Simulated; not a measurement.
# ClBa, r2SCAN: a self-consistent calculation at fixed positions

Program: an electronic-structure code (development build), plane waves with its own PAW datasets. The system is an isolated atom, molecule or cluster in a periodic box.

## Input

Lengths are in Å, energies in eV and positions fractional. Keys for the starting density, mixing and convergence are left out.

```yaml
crystal:
  lattice:
    - [11.946964, 0.0, 0.0]
    - [0.0, 10.70071, 0.0]
    - [0.0, 0.0, 13.390473]
  atoms:
    - { symbol: Cl, position: [0.555524692, 0.510649808, 0.401056498], spin: 1.0 }
    - { symbol: Ba, position: [0.444475308, 0.489350192, 0.598943502] }
kpoints:
  mp_grid: { grid: [1, 1, 1], shift: [0.0, 0.0, 0.0] }
magnetization:
  spin_polarized: true
scf:
  occupations: { method: fermi_dirac }
hamiltonian:
  pseudopotentials: { kind: paw }
  xc: r2scan
basis:
  ecutwfc: 500
```

## Result

- Free energy: -7049.5438 eV per cell, -3524.7719 eV per atom (its zero depends on the PAW datasets)
- Energy extrapolated to zero smearing: -7049.5415 eV per cell
- Valence electrons: 17
- k-points at the start of the run: 1
- Spin: collinear
- Total spin moment of the cell: about 1.0 μB

Electrons near each atom are the smooth valence density's integral over a sphere (radii in Å: Cl 1.28, Ba 1.40). The spheres may overlap, only waves up to 11 Å⁻¹ are summed, and the values aren't ionic charges. The spin moments are the program's own, from other spheres that don't overlap.

| Atom | Electrons | Spin moment, μB |
|---|---|---|
| Cl 1 | 6.17 | 0.00 |
| Ba 2 | 7.25 | 0.07 |

Long-wave Fourier components of the smooth valence density, as its integral over the cell times exp(-iG·r), in electrons:

| h k l | d, Å | Re | Im |
|---|---|---|---|
| 0 0 1 | 13.390 | -13.1 | 0.98 |
| 1 0 0 | 11.947 | -14.9 | -0.54 |
| 0 1 0 | 10.701 | -15.5 | -0.10 |
| 1 0 1 | 8.915 | 14.5 | -0.36 |
| 1 0 -1 | 8.915 | 8.48 | 1.08 |
| 0 1 1 | 8.359 | 12.6 | -0.63 |
| 0 1 -1 | 8.359 | 11.4 | 0.76 |
| 1 1 0 | 7.971 | 13.4 | 0.46 |
| 1 -1 0 | 7.971 | 14.0 | 0.32 |
| 1 1 1 | 6.849 | -13.6 | 0.20 |
| 1 1 -1 | 6.849 | -7.09 | -0.82 |
| 1 -1 1 | 6.849 | -13.1 | 0.32 |
| 1 -1 -1 | 6.849 | -8.63 | -0.74 |
| 0 0 2 | 6.695 | 4.43 | -0.89 |

This state isn't known to be the ground state.
